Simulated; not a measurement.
# Bi4, a composed functional with spin-orbit coupling: a self-consistent calculation at fixed positions

Program: an electronic-structure code (development build), plane waves with its own PAW datasets. The cell is a known structure type with other elements put in, at an estimated volume. It was generated, and needn't be a real material.

## Input

Lengths are in Å, energies in eV and positions fractional. Keys for the starting density, mixing and convergence are left out.

```yaml
crystal:
  lattice:
    - [2.613129, 1.782933, 0.0]
    - [2.613129, -1.782933, 0.0]
    - [0.0, 0.0, -8.207912]
  atoms:
    - { symbol: Bi, position: [0.194, 0.806, 0.872] }
    - { symbol: Bi, position: [0.306, 0.694, 0.372] }
    - { symbol: Bi, position: [0.806, 0.194, 0.128] }
    - { symbol: Bi, position: [0.694, 0.306, 0.628] }
kpoints:
  mp_grid: { grid: [4, 4, 1], shift: [0, 0, 0] }
magnetization:
  noncollinear: true
  spin_orbit: true
scf:
  occupations: { method: gaussian, width: 0.2638 }
hamiltonian:
  pseudopotentials: { kind: paw_fr }
  xc: { exchange: pbe, correlation: pbe, exx: { coeff: 0.238 } }
basis:
  ecutwfc: 420
```

## Result

The hybrid ran on the mesh above. Its free energy and density were then corrected to a 6×6×3 mesh, by adding the change that a PBE run showed between the two meshes.

- Free energy: -49632.9639 eV per cell, -12408.2410 eV per atom (its zero depends on the PAW datasets)
- Valence electrons: 60
- k-points at the start of the run: 7
- Spin: spinor wavefunctions, with every site's spin moment under 0.01 μB

Electrons near each atom are the smooth valence density's integral over a sphere (radii in Å: Bi 1.40). The spheres may overlap, only waves up to 11 Å⁻¹ are summed, and the values aren't ionic charges.

| Atom | Electrons |
|---|---|
| Bi 1 | 13.45 |
| Bi 2 | 13.45 |
| Bi 3 | 13.45 |
| Bi 4 | 13.45 |

Long-wave Fourier components of the smooth valence density, as its integral over the cell times exp(-iG·r), in electrons:

| h k l | d, Å | Re | Im |
|---|---|---|---|
| 0 0 2 | 4.104 | -1.56 | 0.00 |
| 0 1 1 | 2.772 | 6.91 | 0.00 |
| 0 1 -1 | 2.772 | 6.91 | 0.00 |
| 1 0 1 | 2.772 | 6.91 | 0.00 |
| 1 0 -1 | 2.772 | 6.91 | 0.00 |
| 1 1 0 | 2.613 | 26.9 | 0.00 |
| 0 1 2 | 2.393 | -22.2 | 0.00 |
| 0 1 -2 | 2.393 | 22.2 | 0.00 |
| 1 0 2 | 2.393 | 22.2 | 0.00 |
| 1 0 -2 | 2.393 | -22.2 | 0.00 |
| 1 1 2 | 2.204 | -0.80 | 0.00 |
| 1 1 -2 | 2.204 | -0.80 | 0.00 |
| 0 0 4 | 2.052 | -18.2 | 0.00 |
| 0 1 3 | 2.005 | -4.49 | 0.00 |

This state isn't known to be the ground state.
